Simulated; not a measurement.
# Mn2Sb2S3Br2, a composed functional: a self-consistent calculation at fixed positions

Program: an electronic-structure code (development build), plane waves with its own PAW datasets. The cell is a crystal's, with a point defect. It was generated, and needn't be a real material.

## Input

Lengths are in Å, energies in eV and positions fractional. Keys for the starting density, mixing and convergence are left out.

```yaml
crystal:
  lattice:
    - [0.083992, 3.788892, 0.021197]
    - [6.129006, -1.756284, 0.104709]
    - [-0.011487, -0.049104, -9.391362]
  atoms:
    - { symbol: Mn, position: [0.998741, 0.00525, 0.491761] }
    - { symbol: Sb, position: [0.277111, 0.576041, 0.813491] }
    - { symbol: Sb, position: [0.685292, 0.397659, 0.189914] }
    - { symbol: S, position: [0.936789, 0.85006, 0.751262] }
    - { symbol: S, position: [0.093154, 0.149006, 0.237778] }
    - { symbol: Br, position: [0.377077, 0.735021, 0.423594] }
    - { symbol: Br, position: [0.657324, 0.280552, 0.570114] }
    - { symbol: S, position: [0.351665, 0.728758, 0.056395] }
    - { symbol: Mn, position: [0.013812, 0.984939, 0.001376] }
kpoints:
  mp_grid: { grid: [5, 3, 2], shift: [0.0, 0.0, 0.5] }
magnetization:
  spin_polarized: false
scf:
  occupations: { method: gaussian, width: 0.0302 }
  lower_state_search: "off"
hamiltonian:
  pseudopotentials: { kind: paw }
  xc:
    exchange: { pbe: { weight: 1.0, kappa: 1.163, mu: 0.1715 } }
    correlation: pbesol
basis:
  ecutwfc: 420
```

## Result

- Free energy: -28907.4280 eV per cell, -3211.9364 eV per atom (its zero depends on the PAW datasets)
- Energy extrapolated to zero smearing: -28907.4214 eV per cell
- Valence electrons: 92
- k-points at the start of the run: 15
- Spin: not polarised

Electrons near each atom are the smooth valence density's integral over a sphere (radii in Å: Mn 1.40, Sb 1.40, S 1.32, Br 1.40). The spheres may overlap, only waves up to 11 Å⁻¹ are summed, and the values aren't ionic charges.

| Atom | Electrons |
|---|---|
| Mn 1 | 14.15 |
| Sb 2 | 12.97 |
| Sb 3 | 12.99 |
| S 4 | 5.27 |
| S 5 | 5.39 |
| Br 6 | 6.05 |
| Br 7 | 6.05 |
| S 8 | 5.31 |
| Mn 9 | 14.19 |

Long-wave Fourier components of the smooth valence density, as its integral over the cell times exp(-iG·r), in electrons:

| h k l | d, Å | Re | Im |
|---|---|---|---|
| 0 0 1 | 9.389 | 4.75 | -3.12 |
| 0 1 0 | 6.166 | 8.92 | 4.01 |
| 0 1 -1 | 5.201 | 6.24 | 6.79 |
| 0 1 1 | 5.109 | -19.6 | 3.48 |
| 0 0 2 | 4.695 | 9.42 | -1.73 |
| 0 1 -2 | 3.771 | 42.5 | 3.96 |
| 0 1 2 | 3.700 | 18.3 | 4.71 |
| 1 0 0 | 3.665 | 16.3 | -4.30 |
| 1 -1 0 | 3.575 | 15.8 | 0.14 |
| 1 0 -1 | 3.432 | -10.5 | -7.09 |
| 1 0 1 | 3.397 | 11.2 | -1.84 |
| 1 -1 -1 | 3.345 | 11.6 | 0.28 |
| 1 -1 1 | 3.337 | -11.2 | -1.36 |
| 0 0 3 | 3.130 | -17.0 | -4.09 |

This state isn't known to be the ground state.
